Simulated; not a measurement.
# YSn6Be6, r2SCAN: a self-consistent calculation at fixed positions

Program: an electronic-structure code (development build), plane waves with its own PAW datasets. The cell is a known structure type with other elements put in, then strained and with its atoms displaced. It was generated, and needn't be a real material.

## Input

Lengths are in Å, energies in eV and positions fractional. Keys for the starting density, mixing and convergence are left out.

```yaml
crystal:
  lattice:
    - [2.635008, 4.675703, -0.030005]
    - [-2.649986, 4.68435, 0.004724]
    - [-0.056665, -0.023815, 8.706929]
  atoms:
    - { symbol: "Y", position: [0.058856, 0.935456, 0.010671] }
    - { symbol: Sn, position: [0.33777, 0.242461, 0.476131] }
    - { symbol: Sn, position: [0.599427, 0.640654, 0.49365] }
    - { symbol: Sn, position: [0.30695, 0.3393, 0.021516] }
    - { symbol: Sn, position: [0.684061, 0.606861, 0.98935] }
    - { symbol: Sn, position: [0.027496, 0.030319, 0.672651] }
    - { symbol: Sn, position: [0.953052, 0.016222, 0.389937] }
    - { symbol: Be, position: [0.478747, 0.61562, 0.799229] }
    - { symbol: Be, position: [0.49317, 0.951939, 0.759438] }
    - { symbol: Be, position: [0.038968, 0.520378, 0.760166] }
    - { symbol: Be, position: [0.001207, 0.564574, 0.279608] }
    - { symbol: Be, position: [0.526867, 0.96762, 0.260812] }
    - { symbol: Be, position: [0.555665, 0.480447, 0.260285] }
kpoints:
  mp_grid: { grid: [4, 4, 2], shift: [0.5, 0.5, 0.0] }
magnetization:
  spin_polarized: false
scf:
  occupations: { method: fermi_dirac }
  lower_state_search: "off"
hamiltonian:
  pseudopotentials: { kind: paw }
  xc: r2scan
basis:
  ecutwfc: 500
```

## Result

- Free energy: -40641.4118 eV per cell, -3126.2624 eV per atom (its zero depends on the PAW datasets)
- Energy extrapolated to zero smearing: -40641.3355 eV per cell
- Valence electrons: 107
- k-points at the start of the run: 16
- Spin: not polarised

Electrons near each atom are the smooth valence density's integral over a sphere (radii in Å: Y 1.40, Sn 1.40, Be 1.31). The spheres may overlap, only waves up to 11 Å⁻¹ are summed, and the values aren't ionic charges.

| Atom | Electrons |
|---|---|
| Y 1 | 9.07 |
| Sn 2 | 12.56 |
| Sn 3 | 12.50 |
| Sn 4 | 12.51 |
| Sn 5 | 12.71 |
| Sn 6 | 12.55 |
| Sn 7 | 12.55 |
| Be 8 | 2.50 |
| Be 9 | 1.95 |
| Be 10 | 1.59 |
| Be 11 | 1.82 |
| Be 12 | 1.90 |
| Be 13 | 1.89 |

Long-wave Fourier components of the smooth valence density, as its integral over the cell times exp(-iG·r), in electrons:

| h k l | d, Å | Re | Im |
|---|---|---|---|
| 0 0 1 | 8.706 | -5.93 | -0.86 |
| 1 1 0 | 4.680 | 8.02 | -9.49 |
| 0 1 0 | 4.608 | 5.80 | -3.02 |
| 1 0 0 | 4.595 | 3.18 | -4.56 |
| 0 0 2 | 4.353 | 38.1 | 4.93 |
| 1 1 -1 | 4.132 | -12.6 | 0.15 |
| 1 1 1 | 4.113 | 2.04 | 7.05 |
| 1 0 -1 | 4.088 | -1.34 | -5.13 |
| 0 1 1 | 4.088 | -15.6 | 7.18 |
| 0 1 -1 | 4.058 | -11.2 | 2.13 |
| 1 0 1 | 4.041 | 1.11 | 1.73 |
| 1 1 -2 | 3.196 | -8.48 | -3.48 |
| 1 0 -2 | 3.183 | -9.05 | -1.32 |
| 1 1 2 | 3.179 | -11.5 | -3.89 |

This state isn't known to be the ground state.
